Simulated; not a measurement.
# P2Ba3O8, a composed functional: a self-consistent calculation at fixed positions

Program: an electronic-structure code (development build), plane waves with its own PAW datasets. The cell is disordered. It was generated, and needn't be a real material.

## Input

Lengths are in Å, energies in eV and positions fractional. Keys for the starting density, mixing and convergence are left out.

```yaml
crystal:
  lattice:
    - [5.610068, 0.435072, -0.722665]
    - [-0.010293, 6.140736, -0.730564]
    - [0.826274, -1.038593, 6.307834]
  atoms:
    - { symbol: P, position: [0.565161, 0.870709, 0.312436] }
    - { symbol: P, position: [0.712739, 0.342409, 0.798133] }
    - { symbol: Ba, position: [0.937513, 0.160741, 0.363112] }
    - { symbol: Ba, position: [0.705407, 0.849529, 0.760755] }
    - { symbol: Ba, position: [0.391749, 0.437397, 0.228851] }
    - { symbol: O, position: [0.290022, 0.28997, 0.800589] }
    - { symbol: O, position: [0.396732, 0.143593, 0.527546] }
    - { symbol: O, position: [0.991129, 0.428531, 0.994243] }
    - { symbol: O, position: [0.7273, 0.615366, 0.060972] }
    - { symbol: O, position: [0.096719, 0.071209, 0.733215] }
    - { symbol: O, position: [0.413583, 0.509161, 0.718527] }
    - { symbol: O, position: [0.00283, 0.726471, 0.109723] }
    - { symbol: O, position: [0.210997, 0.845057, 0.50221] }
kpoints:
  mp_grid: { grid: [3, 3, 3], shift: [0.0, 0.5, 0.5] }
magnetization:
  spin_polarized: false
scf:
  occupations: { method: fermi_dirac }
  lower_state_search: "off"
hamiltonian:
  pseudopotentials: { kind: paw }
  xc:
    exchange: { pbe: { weight: 1.0, kappa: 0.894, mu: 0.1673 } }
    correlation: { pbe: { weight: 1.0, beta: 0.0464 } }
basis:
  ecutwfc: 420
```

## Result

- Free energy: -23725.0603 eV per cell, -1825.0046 eV per atom (its zero depends on the PAW datasets)
- Energy extrapolated to zero smearing: -23724.9378 eV per cell
- Valence electrons: 88
- k-points at the start of the run: 14
- Spin: not polarised

Electrons near each atom are the smooth valence density's integral over a sphere (radii in Å: P 1.39, Ba 1.40, O 0.95). The spheres may overlap, only waves up to 11 Å⁻¹ are summed, and the values aren't ionic charges.

| Atom | Electrons |
|---|---|
| P 1 | 4.53 |
| P 2 | 4.57 |
| Ba 3 | 7.45 |
| Ba 4 | 7.40 |
| Ba 5 | 7.44 |
| O 6 | 5.33 |
| O 7 | 5.47 |
| O 8 | 5.45 |
| O 9 | 5.55 |
| O 10 | 5.39 |
| O 11 | 5.45 |
| O 12 | 5.40 |
| O 13 | 5.37 |

Long-wave Fourier components of the smooth valence density, as the integral over the cell of the density times exp(-iG·r), in electrons:

| h k l | d, Å | Re | Im |
|---|---|---|---|
| 0 0 1 | 6.195 | 0.21 | 6.50 |
| 0 1 0 | 5.920 | -3.22 | -3.63 |
| 1 0 0 | 5.650 | 0.37 | -4.43 |
| 0 1 -1 | 5.029 | -25.3 | 1.39 |
| 1 1 0 | 4.285 | -3.21 | -0.17 |
| 1 0 1 | 4.206 | 12.0 | 7.04 |
| 1 0 -1 | 4.144 | 4.15 | 15.1 |
| 1 -1 0 | 3.914 | 15.0 | -1.69 |
| 1 1 -1 | 3.883 | -12.4 | 3.77 |
| 0 1 1 | 3.789 | -11.1 | 7.39 |
| 1 -1 1 | 3.642 | 1.44 | 8.30 |
| 1 1 1 | 3.249 | -8.18 | -0.30 |
| 0 1 -2 | 3.121 | -9.18 | -0.03 |
| 0 0 2 | 3.098 | -5.20 | -3.21 |

This state isn't known to be the ground state.
